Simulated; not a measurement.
# Ho4Cu2O8, a composed functional: a self-consistent calculation at fixed positions

Program: an electronic-structure code (development build), plane waves with its own PAW datasets. The cell is a known structure type with other elements put in, at an estimated volume. It was generated, and needn't be a real material.

## Input

Lengths are in Å, energies in eV and positions fractional. Keys for the starting density, mixing and convergence are left out.

```yaml
crystal:
  lattice:
    - [0.0, 3.43863, 0.0]
    - [6.456126, -1.719315, 0.0]
    - [1.307213, 1.719315, -8.07294]
  atoms:
    - { symbol: Ho, position: [0.3419, 0.2229, 0.5391] }
    - { symbol: Ho, position: [0.6581, 0.7771, 0.4609] }
    - { symbol: Ho, position: [0.1409, 0.4807, 0.1989] }
    - { symbol: Ho, position: [0.8591, 0.5193, 0.8011] }
    - { symbol: Cu, position: [0.4515, 0.066, 0.163] }
    - { symbol: Cu, position: [0.5485, 0.934, 0.837] }
    - { symbol: O, position: [0.255, 0.788, 0.278] }
    - { symbol: O, position: [0.745, 0.212, 0.722] }
    - { symbol: O, position: [0.353, 0.651, 0.945] }
    - { symbol: O, position: [0.647, 0.349, 0.055] }
    - { symbol: O, position: [0.118, 0.852, 0.616] }
    - { symbol: O, position: [0.882, 0.148, 0.384] }
    - { symbol: O, position: [0.571, 0.491, 0.349] }
    - { symbol: O, position: [0.429, 0.509, 0.651] }
kpoints:
  mp_grid: { grid: [6, 3, 3], shift: [0.0, 0.5, 0.5] }
magnetization:
  spin_polarized: false
scf:
  occupations: { method: fermi_dirac }
  lower_state_search: "off"
hamiltonian:
  pseudopotentials: { kind: paw }
  xc:
    exchange: { pbe: { weight: 1.0, kappa: 0.661, mu: 0.2543 } }
    correlation: pbesol
basis:
  ecutwfc: 420
```

## Result

- Free energy: -63328.5106 eV per cell, -4523.4650 eV per atom (its zero depends on the PAW datasets)
- Energy extrapolated to zero smearing: -63327.4129 eV per cell
- Valence electrons: 170
- k-points at the start of the run: 28
- Spin: not polarised

Electrons near each atom are the smooth valence density's integral over a sphere (radii in Å: Ho 1.40, Cu 1.40, O 0.95). The spheres may overlap, only waves up to 11 Å⁻¹ are summed, and the values aren't ionic charges.

| Atom | Electrons |
|---|---|
| Ho 1 | 19.32 |
| Ho 2 | 19.32 |
| Ho 3 | 19.33 |
| Ho 4 | 19.33 |
| Cu 5 | 18.70 |
| Cu 6 | 18.70 |
| O 7 | 5.71 |
| O 8 | 5.71 |
| O 9 | 5.69 |
| O 10 | 5.69 |
| O 11 | 5.67 |
| O 12 | 5.67 |
| O 13 | 5.82 |
| O 14 | 5.82 |

Long-wave Fourier components of the smooth valence density, as its integral over the cell times exp(-iG·r), in electrons:

| h k l | d, Å | Re | Im |
|---|---|---|---|
| 0 0 1 | 8.073 | -13.0 | 0.00 |
| 0 1 0 | 6.373 | -6.70 | 0.00 |
| 0 1 1 | 5.443 | -12.0 | 0.00 |
| 0 1 -1 | 4.654 | 1.00 | 0.00 |
| 0 0 2 | 4.037 | -16.1 | 0.00 |
| 0 1 2 | 3.687 | -14.7 | 0.00 |
| 1 0 1 | 3.279 | -21.6 | 0.00 |
| 1 -1 0 | 3.279 | -21.6 | 0.00 |
| 1 0 0 | 3.225 | -33.7 | 0.00 |
| 1 -1 1 | 3.225 | -33.7 | 0.00 |
| 0 1 -2 | 3.188 | 37.3 | 0.00 |
| 0 2 0 | 3.187 | 16.2 | 0.00 |
| 0 2 1 | 3.140 | 31.9 | 0.00 |
| 1 0 2 | 2.880 | -46.4 | 0.00 |

This state isn't known to be the ground state.
